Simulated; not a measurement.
# TlSi, PBE: a self-consistent calculation at fixed positions

Program: an electronic-structure code (development build), plane waves with its own PAW datasets. The cell is a known structure type with other elements put in, then strained and with its atoms displaced. It was generated, and needn't be a real material.

## Input

Lengths are in Å, energies in eV and positions fractional. Keys for the starting density, mixing and convergence are left out.

```yaml
crystal:
  lattice:
    - [0.016776, 2.895988, 2.810614]
    - [2.962229, 0.047116, 2.780274]
    - [2.99641, 2.899829, 0.012935]
  atoms:
    - { symbol: Tl, position: [0.980087, 0.026743, 0.048169] }
    - { symbol: Si, position: [0.492838, 0.509874, 0.467732] }
kpoints:
  mp_grid: { grid: [5, 6, 5], shift: [0.0, 0.5, 0.5] }
magnetization:
  spin_polarized: false
scf:
  occupations: { method: fermi_dirac }
  lower_state_search: "off"
hamiltonian:
  pseudopotentials: { kind: paw }
  xc: pbe
basis:
  ecutwfc: 420
```

## Result

- Free energy: -12078.5279 eV per cell, -6039.2639 eV per atom (its zero depends on the PAW datasets)
- Energy extrapolated to zero smearing: -12078.5108 eV per cell
- Valence electrons: 17
- k-points at the start of the run: 75
- Spin: not polarised

Electrons near each atom are the smooth valence density's integral over a sphere (radii in Å: Tl 1.40, Si 1.40). The spheres may overlap, only waves up to 11 Å⁻¹ are summed, and the values aren't ionic charges.

| Atom | Electrons |
|---|---|
| Tl 1 | 11.37 |
| Si 2 | 3.04 |

Long-wave Fourier components of the smooth valence density, as its integral over the cell times exp(-iG·r), in electrons:

| h k l | d, Å | Re | Im |
|---|---|---|---|
| 1 1 1 | 3.349 | 5.90 | -2.86 |
| 0 0 1 | 3.328 | 5.98 | -2.56 |
| 1 0 0 | 3.325 | 6.24 | 0.89 |
| 0 1 0 | 3.277 | 6.14 | -1.17 |
| 0 1 1 | 2.970 | 7.03 | -2.95 |
| 1 0 1 | 2.874 | 7.29 | -0.94 |
| 1 1 0 | 2.789 | 7.09 | -0.29 |
| 1 1 2 | 2.084 | 3.34 | -2.43 |
| 1 -1 0 | 2.048 | 3.84 | 1.15 |
| 1 0 -1 | 2.039 | 3.61 | 1.62 |
| 1 2 1 | 2.027 | 3.42 | -1.90 |
| 2 1 1 | 2.017 | 3.77 | -0.83 |
| 0 1 -1 | 1.986 | 3.71 | 0.49 |
| 0 1 2 | 1.784 | 2.22 | -2.07 |

This state isn't known to be the ground state.
